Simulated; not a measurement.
# Ni2Ho2, PBE: a self-consistent calculation at fixed positions

Program: an electronic-structure code (development build), plane waves with its own PAW datasets. The cell is a known structure type with other elements put in, at an estimated volume. It was generated, and needn't be a real material.

## Input

Lengths are in Å, energies in eV and positions fractional. Keys for the starting density, mixing and convergence are left out.

```yaml
crystal:
  lattice:
    - [3.79545416, 0.0, 0.0]
    - [1.89772708, -5.3396829, 0.0]
    - [0.0, 0.0, -4.32570067]
  atoms:
    - { symbol: Ni, position: [0.425, 0.15, 0.0], spin: 2.0 }
    - { symbol: Ni, position: [0.575, 0.85, 0.5], spin: -2.0 }
    - { symbol: Ho, position: [0.165, 0.67, 0.0], spin: 4.0 }
    - { symbol: Ho, position: [0.835, 0.33, 0.5], spin: -4.0 }
kpoints:
  mp_grid: { grid: [5, 4, 4], shift: [0.0, 0.0, 0.5] }
magnetization:
  spin_polarized: true
scf:
  occupations: { method: fermi_dirac }
hamiltonian:
  pseudopotentials: { kind: paw }
  xc: pbe
basis:
  ecutwfc: 420
```

## Result

- Free energy: -34318.9090 eV per cell, -8579.7272 eV per atom (its zero depends on the PAW datasets)
- Energy extrapolated to zero smearing: -34318.7991 eV per cell
- Valence electrons: 78
- k-points at the start of the run: 40 (the crystal's symmetry wasn't imposed)
- Spin: collinear
- Total spin moment of the cell: about 0.0 μB

Electrons near each atom are the smooth valence density's integral over a sphere (radii in Å: Ni 1.38, Ho 1.40). The spheres may overlap, only waves up to 11 Å⁻¹ are summed, and the values aren't ionic charges. The spin moments are the program's own, from other spheres that don't overlap.

| Atom | Electrons | Spin moment, μB |
|---|---|---|
| Ni 1 | 17.46 | -0.01 |
| Ni 2 | 17.46 | 0.01 |
| Ho 3 | 18.89 | 3.60 |
| Ho 4 | 18.89 | -3.60 |

Long-wave Fourier components of the smooth valence density, as the integral over the cell of the density times exp(-iG·r), in electrons:

| h k l | d, Å | Re | Im |
|---|---|---|---|
| 0 1 0 | 5.340 | 2.11 | 0.00 |
| 1 0 0 | 3.576 | -10.9 | 0.00 |
| 1 1 0 | 3.576 | -10.9 | 0.00 |
| 0 1 1 | 3.361 | 0.00 | 2.12 |
| 0 1 -1 | 3.361 | 0.00 | 2.12 |
| 1 0 1 | 2.756 | 0.00 | -33.7 |
| 1 0 -1 | 2.756 | 0.00 | -33.7 |
| 1 1 1 | 2.756 | 0.00 | 33.7 |
| 1 1 -1 | 2.756 | 0.00 | 33.7 |
| 0 2 0 | 2.670 | -21.4 | 0.00 |
| 1 2 0 | 2.596 | -28.1 | 0.00 |
| 1 -1 0 | 2.596 | -28.1 | 0.00 |
| 0 2 1 | 2.272 | 0.00 | -40.0 |
| 0 2 -1 | 2.272 | 0.00 | -40.0 |

This state isn't known to be the ground state. An open f shell has many self-consistent states, and a run often ends in a higher one.
